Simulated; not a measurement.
# Cs2La2S4, PBE: a self-consistent calculation at fixed positions

Program: an electronic-structure code (development build), plane waves with its own PAW datasets. The cell is a known structure type with other elements put in, then strained and with its atoms displaced. It was generated, and needn't be a real material.

## Input

Lengths are in Å, energies in eV and positions fractional. Keys for the starting density, mixing and convergence are left out.

```yaml
crystal:
  lattice:
    - [2.079722, 3.6081, -0.00915]
    - [-2.086596, 3.612069, -0.000645]
    - [-0.033097, -0.022009, 16.185094]
  atoms:
    - { symbol: Cs, position: [0.333977, 0.290104, 0.262567] }
    - { symbol: Cs, position: [0.684776, 0.672882, 0.741975] }
    - { symbol: La, position: [0.973003, 0.049929, 0.989491] }
    - { symbol: La, position: [0.976943, 0.010605, 0.501328] }
    - { symbol: S, position: [0.348347, 0.34946, 0.605349] }
    - { symbol: S, position: [0.625721, 0.709047, 0.088449] }
    - { symbol: S, position: [0.380884, 0.298805, 0.904495] }
    - { symbol: S, position: [0.711106, 0.688705, 0.403213] }
kpoints:
  mp_grid: { grid: [5, 5, 2], shift: [0.0, 0.0, 0.5] }
magnetization:
  spin_polarized: false
scf:
  occupations: { method: fermi_dirac }
  lower_state_search: "off"
hamiltonian:
  pseudopotentials: { kind: paw }
  xc: pbe
basis:
  ecutwfc: 420
```

## Result

- Free energy: -27463.9472 eV per cell, -3432.9934 eV per atom (its zero depends on the PAW datasets)
- Energy extrapolated to zero smearing: -27463.9453 eV per cell
- Valence electrons: 64
- k-points at the start of the run: 25
- Spin: not polarised

Electrons near each atom are the smooth valence density's integral over a sphere (radii in Å: Cs 1.40, La 1.40, S 1.32). The spheres may overlap, only waves up to 11 Å⁻¹ are summed, and the values aren't ionic charges.

| Atom | Electrons |
|---|---|
| Cs 1 | 6.72 |
| Cs 2 | 6.72 |
| La 3 | 8.29 |
| La 4 | 8.21 |
| S 5 | 5.37 |
| S 6 | 5.34 |
| S 7 | 5.47 |
| S 8 | 5.42 |

Long-wave Fourier components of the smooth valence density, as its integral over the cell times exp(-iG·r), in electrons:

| h k l | d, Å | Re | Im |
|---|---|---|---|
| 0 0 1 | 16.185 | -0.67 | 1.27 |
| 0 0 2 | 8.092 | 11.3 | 1.44 |
| 0 0 3 | 5.395 | 3.78 | 1.18 |
| 0 0 4 | 4.046 | 8.87 | 1.06 |
| 0 1 0 | 3.612 | 1.83 | -1.88 |
| 1 1 0 | 3.610 | -2.50 | 0.80 |
| 1 0 0 | 3.606 | -1.45 | 2.56 |
| 0 1 1 | 3.526 | 0.92 | -2.56 |
| 1 1 -1 | 3.526 | 1.34 | -3.79 |
| 0 1 -1 | 3.523 | 1.10 | -0.32 |
| 1 0 -1 | 3.523 | -0.78 | -0.05 |
| 1 1 1 | 3.521 | 0.28 | -0.37 |
| 1 0 1 | 3.516 | -2.60 | -0.32 |
| 0 1 2 | 3.301 | 11.5 | 0.23 |

This state isn't known to be the ground state.
